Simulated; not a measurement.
# Br6B2, a composed functional: a self-consistent calculation at fixed positions

Program: an electronic-structure code (development build), plane waves with its own PAW datasets. The cell matches entry 1511461 of the Crystallography Open Database, at 0.985 times its volume per atom.

## Input

Lengths are in Å, energies in eV and positions fractional. Keys for the starting density, mixing and convergence are left out.

```yaml
crystal:
  lattice:
    - [6.37277204, 0.0, 0.0]
    - [-3.18638602, 5.51898373, 0.0]
    - [0.0, 0.0, 6.82839639]
  atoms:
    - { symbol: Br, position: [0.3333, 0.0, 0.25] }
    - { symbol: Br, position: [0.3333, 0.3333, 0.75] }
    - { symbol: Br, position: [0.0, 0.3333, 0.25] }
    - { symbol: Br, position: [0.6667, 0.0, 0.75] }
    - { symbol: Br, position: [0.6667, 0.6667, 0.25] }
    - { symbol: Br, position: [0.0, 0.6667, 0.75] }
    - { symbol: B, position: [0.3333, 0.6667, 0.25] }
    - { symbol: B, position: [0.6666, 0.3333, 0.75] }
kpoints:
  mp_grid: { grid: [3, 3, 3], shift: [0.0, 0.0, 0.0] }
magnetization:
  spin_polarized: false
scf:
  occupations: { method: fermi_dirac, width: 0.0218 }
  lower_state_search: "off"
hamiltonian:
  pseudopotentials: { kind: paw }
  xc: { exchange: r2scan, correlation: pbesol }
basis:
  ecutwfc: 500
```

## Result

- Free energy: -17110.9717 eV per cell, -2138.8715 eV per atom (its zero depends on the PAW datasets)
- Energy extrapolated to zero smearing: -17110.9717 eV per cell
- Valence electrons: 48
- k-points at the start of the run: 10
- Spin: not polarised

Electrons near each atom are the smooth valence density's integral over a sphere (radii in Å: Br 1.40, B 1.15). The spheres may overlap, only waves up to 11 Å⁻¹ are summed, and the values aren't ionic charges.

| Atom | Electrons |
|---|---|
| Br 1 | 6.05 |
| Br 2 | 6.05 |
| Br 3 | 6.05 |
| Br 4 | 6.05 |
| Br 5 | 6.05 |
| Br 6 | 6.05 |
| B 7 | 2.33 |
| B 8 | 2.33 |

Long-wave Fourier components of the smooth valence density, as its integral over the cell times exp(-iG·r), in electrons:

| h k l | d, Å | Re | Im |
|---|---|---|---|
| 0 1 0 | 5.519 | -2.09 | 0.00 |
| 1 0 0 | 5.519 | -2.09 | 0.00 |
| 1 -1 0 | 5.519 | -2.09 | 0.00 |
| 0 1 1 | 4.292 | 3.07 | 0.00 |
| 0 1 -1 | 4.292 | -3.07 | 0.00 |
| 1 0 1 | 4.292 | -3.07 | 0.00 |
| 1 0 -1 | 4.292 | 3.07 | 0.00 |
| 1 -1 1 | 4.292 | 3.07 | 0.00 |
| 1 -1 -1 | 4.292 | -3.07 | 0.00 |
| 0 0 2 | 3.414 | -23.5 | 0.00 |
| 1 1 0 | 3.186 | -7.09 | 0.00 |
| 1 -2 0 | 3.186 | -7.09 | 0.00 |
| 2 -1 0 | 3.186 | -7.09 | 0.00 |
| 0 1 2 | 2.904 | 1.18 | 0.00 |

This state isn't known to be the ground state.
